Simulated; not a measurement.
# Se4SnCdCu2, PBE: a self-consistent calculation at fixed positions

Program: an electronic-structure code (development build), plane waves with its own PAW datasets. The cell is strained, with displaced atoms. It was generated, and needn't be a real material.

## Input

Lengths are in Å, energies in eV and positions fractional. Keys for the starting density, mixing and convergence are left out.

```yaml
crystal:
  lattice:
    - [0.084787, 5.578017, 0.053514]
    - [5.837652, 0.084787, -0.074002]
    - [3.03355, 2.779097, -5.702647]
  atoms:
    - { symbol: Se, position: [0.404277, 0.406059, 0.715908] }
    - { symbol: Se, position: [0.599503, 0.122596, 0.275319] }
    - { symbol: Se, position: [0.870673, 0.861017, 0.72828] }
    - { symbol: Se, position: [0.117135, 0.603085, 0.278049] }
    - { symbol: Sn, position: [0.513564, 0.4975, 0.986716] }
    - { symbol: Cd, position: [0.994521, 0.998674, 0.00038] }
    - { symbol: Cu, position: [0.743608, 0.252952, 0.503332] }
    - { symbol: Cu, position: [0.258955, 0.749698, 0.502271] }
kpoints:
  mp_grid: { grid: [4, 4, 3], shift: [0.0, 0.0, 0.0] }
magnetization:
  spin_polarized: false
scf:
  occupations: { method: gaussian, width: 0.0273 }
hamiltonian:
  pseudopotentials: { kind: paw }
  xc: pbe
basis:
  ecutwfc: 420
```

## Result

- Free energy: -49407.5224 eV per cell, -6175.9403 eV per atom (its zero depends on the PAW datasets)
- Energy extrapolated to zero smearing: -49407.5224 eV per cell
- Valence electrons: 136
- k-points at the start of the run: 26
- Spin: not polarised

Electrons near each atom are the smooth valence density's integral over a sphere (radii in Å: Se 1.40, Sn 1.40, Cd 1.40, Cu 1.40). The spheres may overlap, only waves up to 11 Å⁻¹ are summed, and the values aren't ionic charges.

| Atom | Electrons |
|---|---|
| Se 1 | 15.26 |
| Se 2 | 15.22 |
| Se 3 | 15.24 |
| Se 4 | 15.13 |
| Sn 5 | 12.47 |
| Cd 6 | 18.75 |
| Cu 7 | 18.67 |
| Cu 8 | 18.75 |

Long-wave Fourier components of the smooth valence density, as its integral over the cell times exp(-iG·r), in electrons:

| h k l | d, Å | Re | Im |
|---|---|---|---|
| 0 0 1 | 5.690 | -15.5 | 1.46 |
| 0 1 1 | 5.247 | 3.80 | -2.12 |
| 0 1 0 | 5.138 | 1.88 | 1.60 |
| 1 0 0 | 5.046 | 1.49 | 2.55 |
| 1 0 1 | 4.969 | 5.13 | 0.41 |
| 1 1 1 | 4.093 | -6.20 | 1.15 |
| 1 -1 0 | 3.972 | -6.73 | -1.93 |
| 1 1 2 | 3.329 | 54.9 | -45.4 |
| 1 1 0 | 3.317 | 52.2 | 44.6 |
| 1 -1 -1 | 3.306 | 53.1 | -45.9 |
| 0 1 2 | 3.219 | 7.31 | -1.66 |
| 1 -1 1 | 3.210 | 52.3 | 44.4 |
| 1 0 -1 | 3.165 | 10.9 | 3.08 |
| 0 1 -1 | 3.143 | 10.5 | 2.05 |

This state isn't known to be the ground state.
